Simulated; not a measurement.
# Ag4Gd2, PBEsol: a self-consistent calculation at fixed positions

Program: an electronic-structure code (development build), plane waves with its own PAW datasets. The cell is a slab in vacuum. It was generated, and needn't be a real material.

## Input

Lengths are in Å, energies in eV and positions fractional. Keys for the starting density, mixing and convergence are left out.

```yaml
crystal:
  lattice:
    - [5.292008, 0.0, 0.0]
    - [1.482566, -3.365321, 0.0]
    - [0.0, 0.0, 22.70477705]
  atoms:
    - { symbol: Ag, position: [0.397062, 0.292545, 0.37437056] }
    - { symbol: Ag, position: [0.65118, 0.171245, 0.52481824] }
    - { symbol: Ag, position: [0.786661, 0.609439, 0.43021086] }
    - { symbol: Ag, position: [0.054895, 0.481214, 0.5764687] }
    - { symbol: Gd, position: [0.20723, 0.91984, 0.47546853], spin: 7.0 }
    - { symbol: Gd, position: [0.476605, 0.769344, 0.62562945], spin: -7.0 }
  symmetry: { detect: false, time_reversal: true }
kpoints:
  mp_grid: { grid: [4, 5, 1], shift: [0.0, 0.5, 0.0] }
magnetization:
  spin_polarized: true
scf:
  occupations: { method: fermi_dirac, width: 0.0374 }
  lower_state_search: "off"
hamiltonian:
  pseudopotentials: { kind: paw }
  xc: pbesol
efield:
  axis: 3
  dipole_correction: true
  amplitude: 0.088
basis:
  ecutwfc: 420
```

## Result

- Free energy: -48543.4324 eV per cell, -8090.5721 eV per atom (its zero depends on the PAW datasets)
- Energy extrapolated to zero smearing: -48543.4228 eV per cell
- Valence electrons: 112
- k-points at the start of the run: 11
- Spin: collinear
- Total spin moment of the cell: about -0.1 μB

Electrons near each atom are the smooth valence density's integral over a sphere (radii in Å: Ag 1.40, Gd 1.40). The spheres may overlap, only waves up to 11 Å⁻¹ are summed, and the values aren't ionic charges. The spin moments are the program's own, from other spheres that don't overlap.

| Atom | Electrons | Spin moment, μB |
|---|---|---|
| Ag 1 | 17.94 | 0.00 |
| Ag 2 | 18.18 | 0.00 |
| Ag 3 | 18.09 | 0.00 |
| Ag 4 | 18.16 | 0.00 |
| Gd 5 | 15.79 | 6.96 |
| Gd 6 | 15.70 | -6.92 |

Long-wave Fourier components of the smooth valence density, as its integral over the cell times exp(-iG·r), in electrons:

| h k l | d, Å | Re | Im |
|---|---|---|---|
| 0 0 1 | 22.705 | -95.8 | 0.10 |
| 0 0 2 | 11.352 | 55.9 | -0.10 |
| 0 0 3 | 7.568 | -12.9 | 0.21 |
| 0 0 4 | 5.676 | -14.8 | -0.57 |
| 1 0 0 | 4.843 | -13.3 | -2.04 |
| 1 0 1 | 4.736 | 7.16 | 2.11 |
| 1 0 -1 | 4.736 | 7.80 | -3.30 |
| 0 0 5 | 4.541 | 20.4 | 0.85 |
| 1 0 2 | 4.455 | 4.73 | 1.88 |
| 1 0 -2 | 4.455 | 6.26 | 11.0 |
| 1 0 3 | 4.079 | -12.3 | -6.01 |
| 1 0 -3 | 4.079 | -18.6 | -15.4 |
| 0 0 6 | 3.784 | -10.2 | -0.55 |
| 1 0 4 | 3.684 | 9.27 | 6.85 |

This state isn't known to be the ground state.
